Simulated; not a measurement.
# SrFeO2, r2SCAN: a self-consistent calculation at fixed positions

Program: an electronic-structure code (development build), plane waves with its own PAW datasets. The cell is strained, with displaced atoms. It was generated, and needn't be a real material.

## Input

Lengths are in Å, energies in eV and positions fractional. Keys for the starting density, mixing and convergence are left out.

```yaml
crystal:
  lattice:
    - [3.946246, 0.009574, 0.004911]
    - [0.009574, 3.949145, 0.010347]
    - [0.004276, 0.009008, 3.425656]
  atoms:
    - { symbol: Sr, position: [0.491366, 0.505505, 0.525151] }
    - { symbol: Fe, position: [0.024133, 0.997909, 0.970219] }
    - { symbol: O, position: [0.522243, 0.919313, 0.966956] }
    - { symbol: O, position: [0.966873, 0.465583, 0.068511] }
kpoints:
  mp_grid: { grid: [5, 5, 5], shift: [0.5, 0.0, 0.0] }
magnetization:
  spin_polarized: true
scf:
  occupations: { method: fermi_dirac, width: 0.0558 }
hamiltonian:
  pseudopotentials: { kind: paw }
  xc: r2scan
basis:
  ecutwfc: 500
```

## Result

- Free energy: -9181.1130 eV per cell, -2295.2783 eV per atom (its zero depends on the PAW datasets)
- Energy extrapolated to zero smearing: -9181.1117 eV per cell
- Valence electrons: 38
- k-points at the start of the run: 63
- Spin: collinear
- Total spin moment of the cell: about 4.0 μB

Electrons near each atom are the smooth valence density's integral over a sphere (radii in Å: Sr 1.40, Fe 1.40, O 0.95). The spheres may overlap, only waves up to 11 Å⁻¹ are summed, and the values aren't ionic charges. The spin moments are the program's own, from other spheres that don't overlap.

| Atom | Electrons | Spin moment, μB |
|---|---|---|
| Sr 1 | 8.24 | 0.00 |
| Fe 2 | 15.75 | 3.27 |
| O 3 | 5.76 | 0.17 |
| O 4 | 5.74 | 0.20 |

Long-wave Fourier components of the smooth valence density, as the integral over the cell of the density times exp(-iG·r), in electrons:

| h k l | d, Å | Re | Im |
|---|---|---|---|
| 0 1 0 | 3.949 | 6.12 | 1.77 |
| 1 0 0 | 3.946 | 6.45 | -0.47 |
| 0 0 1 | 3.426 | 15.7 | 2.03 |
| 1 1 0 | 2.798 | 7.07 | -4.81 |
| 1 -1 0 | 2.785 | 7.17 | 1.26 |
| 0 1 1 | 2.594 | 12.9 | 4.88 |
| 1 0 1 | 2.590 | 14.0 | -1.22 |
| 1 0 -1 | 2.584 | 12.8 | 1.21 |
| 0 1 -1 | 2.581 | 14.5 | -2.57 |
| 1 1 1 | 2.173 | 0.03 | -1.04 |
| 1 -1 -1 | 2.163 | 0.47 | -2.61 |
| 1 1 -1 | 2.161 | 0.23 | -6.48 |
| 1 -1 1 | 2.159 | 0.10 | 3.26 |
| 0 2 0 | 1.974 | 15.0 | 3.88 |

This state isn't known to be the ground state.
